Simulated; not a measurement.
# Mg2Sb2Na2, PBE: a self-consistent calculation at fixed positions

Program: an electronic-structure code (development build), plane waves with its own PAW datasets. The cell is a crystal's, with a point defect. It was generated, and needn't be a real material.

## Input

Lengths are in Å, energies in eV and positions fractional. Keys for the starting density, mixing and convergence are left out.

```yaml
crystal:
  lattice:
    - [4.553089, -0.011709, -0.027264]
    - [-0.011709, 4.52936, 0.016552]
    - [-0.044766, 0.027178, 7.608424]
  atoms:
    - { symbol: Mg, position: [0.982347, 0.999048, 0.017628] }
    - { symbol: Sb, position: [0.515555, 0.486454, 0.982494] }
    - { symbol: Na, position: [0.515103, 0.985324, 0.623176] }
    - { symbol: Na, position: [0.016514, 0.478317, 0.390479] }
    - { symbol: Mg, position: [0.536214, 0.019084, 0.271018] }
    - { symbol: Sb, position: [0.006441, 0.463981, 0.777196] }
kpoints:
  mp_grid: { grid: [4, 4, 3], shift: [0.0, 0.0, 0.5] }
magnetization:
  spin_polarized: false
scf:
  occupations: { method: fermi_dirac }
  lower_state_search: "off"
hamiltonian:
  pseudopotentials: { kind: paw }
  xc: pbe
basis:
  ecutwfc: 420
```

## Result

- Free energy: -19789.1022 eV per cell, -3298.1837 eV per atom (its zero depends on the PAW datasets)
- Energy extrapolated to zero smearing: -19789.0681 eV per cell
- Valence electrons: 68
- k-points at the start of the run: 26
- Spin: not polarised

Electrons near each atom are the smooth valence density's integral over a sphere (radii in Å: Mg 1.40, Sb 1.40, Na 1.40). The spheres may overlap, only waves up to 11 Å⁻¹ are summed, and the values aren't ionic charges.

| Atom | Electrons |
|---|---|
| Mg 1 | 8.93 |
| Sb 2 | 13.17 |
| Na 3 | 8.30 |
| Na 4 | 8.28 |
| Mg 5 | 8.90 |
| Sb 6 | 13.26 |

Long-wave Fourier components of the smooth valence density, as the integral over the cell of the density times exp(-iG·r), in electrons:

| h k l | d, Å | Re | Im |
|---|---|---|---|
| 0 0 1 | 7.608 | 11.3 | 5.18 |
| 1 0 0 | 4.553 | 0.26 | 3.40 |
| 0 1 0 | 4.529 | -6.19 | -4.87 |
| 1 0 -1 | 3.927 | -1.65 | -4.82 |
| 0 1 1 | 3.904 | -4.72 | -11.3 |
| 1 0 1 | 3.886 | 0.81 | 8.16 |
| 0 1 -1 | 3.880 | -5.58 | 9.57 |
| 0 0 2 | 3.804 | 1.96 | 6.00 |
| 1 -1 0 | 3.219 | -13.1 | 5.23 |
| 1 1 0 | 3.203 | -13.0 | 1.27 |
| 1 -1 -1 | 2.979 | 25.8 | -0.85 |
| 1 1 -1 | 2.955 | 20.9 | 2.46 |
| 1 -1 1 | 2.950 | 23.4 | -4.34 |
| 1 1 1 | 2.949 | 28.8 | -1.96 |

This state isn't known to be the ground state.
